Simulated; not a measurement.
# Ge3Au3Mn3, r2SCAN: a self-consistent calculation at fixed positions

Program: an electronic-structure code (development build), plane waves with its own PAW datasets. The cell is a known structure type with other elements put in, at an estimated volume. It was generated, and needn't be a real material.

## Input

Lengths are in Å, energies in eV and positions fractional. Keys for the starting density, mixing and convergence are left out.

```yaml
crystal:
  lattice:
    - [3.42173, 5.926607, 0.0]
    - [-3.42173, 5.926607, 0.0]
    - [0.0, 0.0, 3.68716]
  atoms:
    - { symbol: Ge, position: [0.3333, 0.3334, 0.0] }
    - { symbol: Ge, position: [0.6667, 0.6666, 0.0] }
    - { symbol: Ge, position: [0.0, 0.0, 0.5] }
    - { symbol: Au, position: [0.2589, 0.7411, 0.0] }
    - { symbol: Au, position: [0.7411, 0.0, 0.0] }
    - { symbol: Au, position: [0.0, 0.2589, 0.0] }
    - { symbol: Mn, position: [0.5914, 0.4086, 0.5] }
    - { symbol: Mn, position: [0.4086, 0.0, 0.5] }
    - { symbol: Mn, position: [0.0, 0.5914, 0.5] }
kpoints:
  mp_grid: { grid: [3, 3, 5], shift: [0.0, 0.0, 0.0] }
magnetization:
  spin_polarized: false
scf:
  occupations: { method: fermi_dirac }
  lower_state_search: "off"
hamiltonian:
  pseudopotentials: { kind: paw }
  xc: r2scan
basis:
  ecutwfc: 500
```

## Result

- Free energy: -64104.1855 eV per cell, -7122.6873 eV per atom (its zero depends on the PAW datasets)
- Energy extrapolated to zero smearing: -64103.9491 eV per cell
- Valence electrons: 144
- k-points at the start of the run: 12
- Spin: not polarised

Electrons near each atom are the smooth valence density's integral over a sphere (radii in Å: Ge 1.40, Au 1.40, Mn 1.40). The spheres may overlap, only waves up to 11 Å⁻¹ are summed, and the values aren't ionic charges.

| Atom | Electrons |
|---|---|
| Ge 1 | 13.10 |
| Ge 2 | 13.10 |
| Ge 3 | 13.35 |
| Au 4 | 18.06 |
| Au 5 | 18.06 |
| Au 6 | 18.06 |
| Mn 7 | 14.10 |
| Mn 8 | 14.10 |
| Mn 9 | 14.10 |

Long-wave Fourier components of the smooth valence density, as its integral over the cell times exp(-iG·r), in electrons:

| h k l | d, Å | Re | Im |
|---|---|---|---|
| 0 1 0 | 5.927 | 5.57 | 0.00 |
| 1 0 0 | 5.927 | 5.58 | 0.00 |
| 1 1 0 | 5.927 | 5.58 | 0.00 |
| 0 0 1 | 3.687 | 16.8 | 0.00 |
| 1 -1 0 | 3.422 | 2.45 | 5.05 |
| 1 2 0 | 3.422 | 2.45 | 5.05 |
| 2 1 0 | 3.422 | 2.45 | -5.05 |
| 0 1 1 | 3.131 | -1.76 | 0.00 |
| 0 1 -1 | 3.131 | -1.76 | 0.00 |
| 1 0 1 | 3.131 | -1.75 | 0.00 |
| 1 0 -1 | 3.131 | -1.75 | 0.00 |
| 1 1 1 | 3.131 | -1.75 | 0.00 |
| 1 1 -1 | 3.131 | -1.75 | 0.00 |
| 0 2 0 | 2.963 | 7.31 | 0.00 |

This state isn't known to be the ground state.
